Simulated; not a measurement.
# Bi2K6, PBE: a self-consistent calculation at fixed positions

Program: an electronic-structure code (development build), plane waves with its own PAW datasets. The cell matches entry 1010295 of the Crystallography Open Database, at 1.038 times its volume per atom.

## Input

Lengths are in Å, energies in eV and positions fractional. Keys for the starting density, mixing and convergence are left out.

```yaml
crystal:
  lattice:
    - [3.127823, 5.417544, 0.0]
    - [-3.127823, 5.417544, 0.0]
    - [0.0, 0.0, 11.070408]
  atoms:
    - { symbol: Bi, position: [0.3333, 0.3334, 0.25] }
    - { symbol: Bi, position: [0.6666, 0.6667, 0.75] }
    - { symbol: K, position: [0.0, 0.0, 0.25] }
    - { symbol: K, position: [0.0, 0.0, 0.75] }
    - { symbol: K, position: [0.3333, 0.3334, 0.583] }
    - { symbol: K, position: [0.6666, 0.6667, 0.083] }
    - { symbol: K, position: [0.3333, 0.3334, 0.917] }
    - { symbol: K, position: [0.6667, 0.6667, 0.417] }
kpoints:
  mp_grid: { grid: [4, 4, 2], shift: [0.0, 0.0, 0.5] }
magnetization:
  spin_polarized: false
scf:
  occupations: { method: fermi_dirac, width: 0.0347 }
  lower_state_search: "off"
hamiltonian:
  pseudopotentials: { kind: paw }
  xc: pbe
basis:
  ecutwfc: 420
```

## Result

- Free energy: -34022.8948 eV per cell, -4252.8618 eV per atom (its zero depends on the PAW datasets)
- Energy extrapolated to zero smearing: -34022.8947 eV per cell
- Valence electrons: 84
- k-points at the start of the run: 16
- Spin: not polarised

Electrons near each atom are the smooth valence density's integral over a sphere (radii in Å: Bi 1.40, K 1.40). The spheres may overlap, only waves up to 11 Å⁻¹ are summed, and the values aren't ionic charges.

| Atom | Electrons |
|---|---|
| Bi 1 | 12.86 |
| Bi 2 | 12.86 |
| K 3 | 7.84 |
| K 4 | 7.84 |
| K 5 | 7.82 |
| K 6 | 7.82 |
| K 7 | 7.82 |
| K 8 | 7.82 |

Long-wave Fourier components of the smooth valence density, as its integral over the cell times exp(-iG·r), in electrons:

| h k l | d, Å | Re | Im |
|---|---|---|---|
| 0 0 2 | 5.535 | -25.0 | 0.00 |
| 0 1 0 | 5.418 | -12.4 | 0.01 |
| 1 0 0 | 5.418 | -12.4 | -0.01 |
| 1 1 0 | 5.418 | -12.4 | 0.00 |
| 0 1 1 | 4.866 | -8.48 | 0.00 |
| 0 1 -1 | 4.866 | 8.48 | 0.00 |
| 1 0 1 | 4.866 | -8.48 | -0.01 |
| 1 0 -1 | 4.866 | 8.47 | 0.00 |
| 1 1 1 | 4.866 | 8.48 | 0.00 |
| 1 1 -1 | 4.866 | -8.47 | 0.00 |
| 0 1 2 | 3.872 | -8.35 | 0.00 |
| 0 1 -2 | 3.872 | -8.35 | 0.00 |
| 1 0 2 | 3.872 | -8.35 | 0.01 |
| 1 0 -2 | 3.872 | -8.35 | 0.00 |

This state isn't known to be the ground state.
